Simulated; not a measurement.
# ZnCa2N2, PBE: a self-consistent calculation at fixed positions

Program: an electronic-structure code (development build), plane waves with its own PAW datasets. The cell is strained, with displaced atoms. It was generated, and needn't be a real material.

## Input

Lengths are in Å, energies in eV and positions fractional. Keys for the starting density, mixing and convergence are left out.

```yaml
crystal:
  lattice:
    - [-0.017659, 3.583557, 0.005571]
    - [3.653428, -0.017659, -0.031963]
    - [1.874337, 1.773109, -6.518625]
  atoms:
    - { symbol: Zn, position: [0.030176, 0.928652, 0.003696] }
    - { symbol: Ca, position: [0.326251, 0.336117, 0.325242] }
    - { symbol: Ca, position: [0.634476, 0.684546, 0.701946] }
    - { symbol: "N", position: [0.157975, 0.146995, 0.698296] }
    - { symbol: "N", position: [0.827738, 0.868983, 0.316349] }
kpoints:
  mp_grid: { grid: [5, 5, 3], shift: [0.5, 0.5, 0.0] }
magnetization:
  spin_polarized: false
scf:
  occupations: { method: fermi_dirac }
  lower_state_search: "off"
hamiltonian:
  pseudopotentials: { kind: paw }
  xc: pbe
basis:
  ecutwfc: 420
```

## Result

- Free energy: -7723.4033 eV per cell, -1544.6807 eV per atom (its zero depends on the PAW datasets)
- Energy extrapolated to zero smearing: -7723.3946 eV per cell
- Valence electrons: 42
- k-points at the start of the run: 38
- Spin: not polarised

Electrons near each atom are the smooth valence density's integral over a sphere (radii in Å: Zn 1.40, Ca 1.40, N 1.02). The spheres may overlap, only waves up to 11 Å⁻¹ are summed, and the values aren't ionic charges.

| Atom | Electrons |
|---|---|
| Zn 1 | 11.41 |
| Ca 2 | 8.56 |
| Ca 3 | 8.55 |
| N 4 | 4.69 |
| N 5 | 4.65 |

Long-wave Fourier components of the smooth valence density, as the integral over the cell of the density times exp(-iG·r), in electrons:

| h k l | d, Å | Re | Im |
|---|---|---|---|
| 0 0 1 | 6.505 | 0.95 | 0.45 |
| 0 1 1 | 3.533 | 3.92 | 4.64 |
| 0 1 0 | 3.501 | 7.45 | 4.06 |
| 1 0 0 | 3.457 | 5.78 | -2.41 |
| 1 0 1 | 3.452 | 6.77 | -2.17 |
| 0 0 2 | 3.252 | -5.49 | 1.58 |
| 0 1 2 | 2.818 | 10.9 | 1.73 |
| 0 1 -1 | 2.770 | 11.6 | 3.89 |
| 1 0 -1 | 2.766 | 11.7 | 0.23 |
| 1 0 2 | 2.758 | 12.0 | -2.08 |
| 1 -1 0 | 2.571 | 21.4 | -2.23 |
| 1 1 1 | 2.546 | 22.8 | 1.23 |
| 1 -1 -1 | 2.402 | 0.90 | -5.23 |
| 1 -1 1 | 2.379 | 0.20 | -4.93 |

This state isn't known to be the ground state.
